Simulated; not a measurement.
# O8Re2Bi2, PBE: a self-consistent calculation at fixed positions

Program: an electronic-structure code (development build), plane waves with its own PAW datasets. The cell is a slab in vacuum. It was generated, and needn't be a real material.

## Input

Lengths are in Å, energies in eV and positions fractional. Keys for the starting density, mixing and convergence are left out.

```yaml
crystal:
  lattice:
    - [5.634749, 0.0, 0.0]
    - [0.016077, -7.843222, 0.0]
    - [0.0, 0.0, 14.375549]
  atoms:
    - { symbol: O, position: [0.523573, 0.55866, 0.118277] }
    - { symbol: O, position: [0.020347, 0.284126, 0.230502] }
    - { symbol: O, position: [0.497468, 0.274196, 0.217082] }
    - { symbol: O, position: [0.987855, 0.566027, 0.117306] }
    - { symbol: Re, position: [0.747646, 0.767306, 0.150664] }
    - { symbol: Re, position: [0.23376, 0.080802, 0.193401] }
    - { symbol: Bi, position: [0.723545, 0.340433, 0.090679] }
    - { symbol: Bi, position: [0.259607, 0.50462, 0.237872] }
    - { symbol: O, position: [0.731307, 0.819143, 0.011278] }
    - { symbol: O, position: [0.276148, 0.167794, 0.060885] }
    - { symbol: O, position: [0.994704, 0.904818, 0.164501] }
    - { symbol: O, position: [0.516956, 0.906363, 0.161968] }
kpoints:
  mp_grid: { grid: [3, 3, 1], shift: [0.0, 0.5, 0.0] }
magnetization:
  spin_polarized: false
scf:
  occupations: { method: fermi_dirac }
  lower_state_search: "off"
hamiltonian:
  pseudopotentials: { kind: paw }
  xc: pbe
basis:
  ecutwfc: 420
```

## Result

- Free energy: -51057.4578 eV per cell, -4254.7882 eV per atom (its zero depends on the PAW datasets)
- Energy extrapolated to zero smearing: -51057.2917 eV per cell
- Valence electrons: 108
- k-points at the start of the run: 5
- Spin: not polarised

Electrons near each atom are the smooth valence density's integral over a sphere (radii in Å: O 0.95, Re 1.40, Bi 1.40). The spheres may overlap, only waves up to 11 Å⁻¹ are summed, and the values aren't ionic charges.

| Atom | Electrons |
|---|---|
| O 1 | 5.67 |
| O 2 | 5.58 |
| O 3 | 5.60 |
| O 4 | 5.57 |
| Re 5 | 14.63 |
| Re 6 | 13.57 |
| Bi 7 | 12.63 |
| Bi 8 | 12.68 |
| O 9 | 5.37 |
| O 10 | 5.42 |
| O 11 | 5.80 |
| O 12 | 5.81 |

Long-wave Fourier components of the smooth valence density, as its integral over the cell times exp(-iG·r), in electrons:

| h k l | d, Å | Re | Im |
|---|---|---|---|
| 0 0 1 | 14.376 | 55.3 | -79.9 |
| 0 1 0 | 7.843 | -4.97 | -4.27 |
| 0 0 2 | 7.188 | -26.6 | -64.9 |
| 0 1 1 | 6.885 | -5.44 | 6.38 |
| 0 1 -1 | 6.885 | 5.21 | -2.85 |
| 1 0 0 | 5.635 | -3.15 | 1.01 |
| 0 1 2 | 5.299 | 3.86 | 5.84 |
| 0 1 -2 | 5.299 | -0.27 | 5.73 |
| 1 0 1 | 5.246 | -11.0 | 13.9 |
| 1 0 -1 | 5.246 | 4.50 | 11.8 |
| 0 0 3 | 4.792 | -39.5 | -3.87 |
| 1 1 0 | 4.581 | -16.4 | -2.60 |
| 1 -1 0 | 4.572 | 19.5 | -5.34 |
| 1 0 2 | 4.434 | 7.36 | 24.0 |

This state isn't known to be the ground state.
